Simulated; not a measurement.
# B2Ru3Sm, PBEsol: a self-consistent calculation at fixed positions

Program: an electronic-structure code (development build), plane waves with its own PAW datasets. The cell matches entry 1510820 of the Crystallography Open Database, at 0.995 times its volume per atom.

## Input

Lengths are in Å, energies in eV and positions fractional. Keys for the starting density, mixing and convergence are left out.

```yaml
crystal:
  lattice:
    - [5.52750148, 0.0, 0.0]
    - [-2.76375074, 4.78696006, 0.0]
    - [0.0, 0.0, 2.99239919]
  atoms:
    - { symbol: B, position: [0.3333, 0.6667, 0.0] }
    - { symbol: B, position: [0.6666, 0.3333, 0.0] }
    - { symbol: Ru, position: [0.5, 0.0, 0.5], spin: 2, spin_axis: [1.0, 0.0, 0.0] }
    - { symbol: Ru, position: [0.5, 0.5, 0.5], spin: 2, spin_axis: [-0.5, 0.86602, 0.0] }
    - { symbol: Ru, position: [0.0, 0.5, 0.5], spin: 2, spin_axis: [-0.49999, -0.86603, 0.0] }
    - { symbol: Sm, position: [0.0, 0.0, 0.0], spin: 5, spin_axis: [1.0, 1.0e-05, 0.0] }
kpoints:
  mp_grid: { grid: [4, 4, 6], shift: [0.0, 0.0, 0.5] }
magnetization:
  noncollinear: true
  spin_orbit: false
scf:
  occupations: { method: fermi_dirac, width: 0.09 }
hamiltonian:
  pseudopotentials: { kind: paw }
  xc: pbesol
basis:
  ecutwfc: 420
```

## Result

- Free energy: -25901.9602 eV per cell, -4316.9934 eV per atom (its zero depends on the PAW datasets)
- Energy extrapolated to zero smearing: -25901.8177 eV per cell
- Valence electrons: 70
- k-points at the start of the run: 30
- Spin: spinor wavefunctions
- Total spin moment of the cell: about (3.8, -3.0, 0.0) μB

Electrons near each atom are the smooth valence density's integral over a sphere (radii in Å: B 1.15, Ru 1.40, Sm 1.40). The spheres may overlap, only waves up to 11 Å⁻¹ are summed, and the values aren't ionic charges. The spin moments are the program's own, under a smooth weight round each atom that overlaps its neighbours', so an atom can show some of a neighbour's spin and they needn't add up to the total.

| Atom | Electrons | Spin moment (x, y, z), μB |
|---|---|---|
| B 1 | 3.17 | -0.02, 0.02, 0.00 |
| B 2 | 3.17 | -0.02, 0.02, 0.00 |
| Ru 3 | 15.51 | -0.16, 0.13, 0.00 |
| Ru 4 | 15.51 | -0.16, 0.13, 0.00 |
| Ru 5 | 15.51 | -0.16, 0.13, 0.00 |
| Sm 6 | 13.88 | 3.96, -3.21, 0.00 |

Long-wave Fourier components of the smooth valence density, as its integral over the cell times exp(-iG·r), in electrons:

| h k l | d, Å | Re | Im |
|---|---|---|---|
| 0 1 0 | 4.787 | -2.97 | 0.00 |
| 1 0 0 | 4.787 | -2.97 | 0.00 |
| 1 -1 0 | 4.787 | -2.97 | 0.00 |
| 0 0 1 | 2.992 | -17.4 | 0.00 |
| 1 1 0 | 2.764 | 1.30 | 0.00 |
| 1 -2 0 | 2.764 | 1.30 | 0.00 |
| 2 -1 0 | 2.764 | 1.30 | 0.00 |
| 0 1 1 | 2.537 | 14.3 | 0.00 |
| 0 1 -1 | 2.537 | 14.3 | 0.00 |
| 1 0 1 | 2.537 | 14.3 | 0.00 |
| 1 0 -1 | 2.537 | 14.3 | 0.00 |
| 1 -1 1 | 2.537 | 14.3 | 0.00 |
| 1 -1 -1 | 2.537 | 14.3 | 0.00 |
| 0 2 0 | 2.393 | 28.3 | 0.00 |

This state isn't known to be the ground state. An open f shell has many self-consistent states, and a run often ends in a higher one.
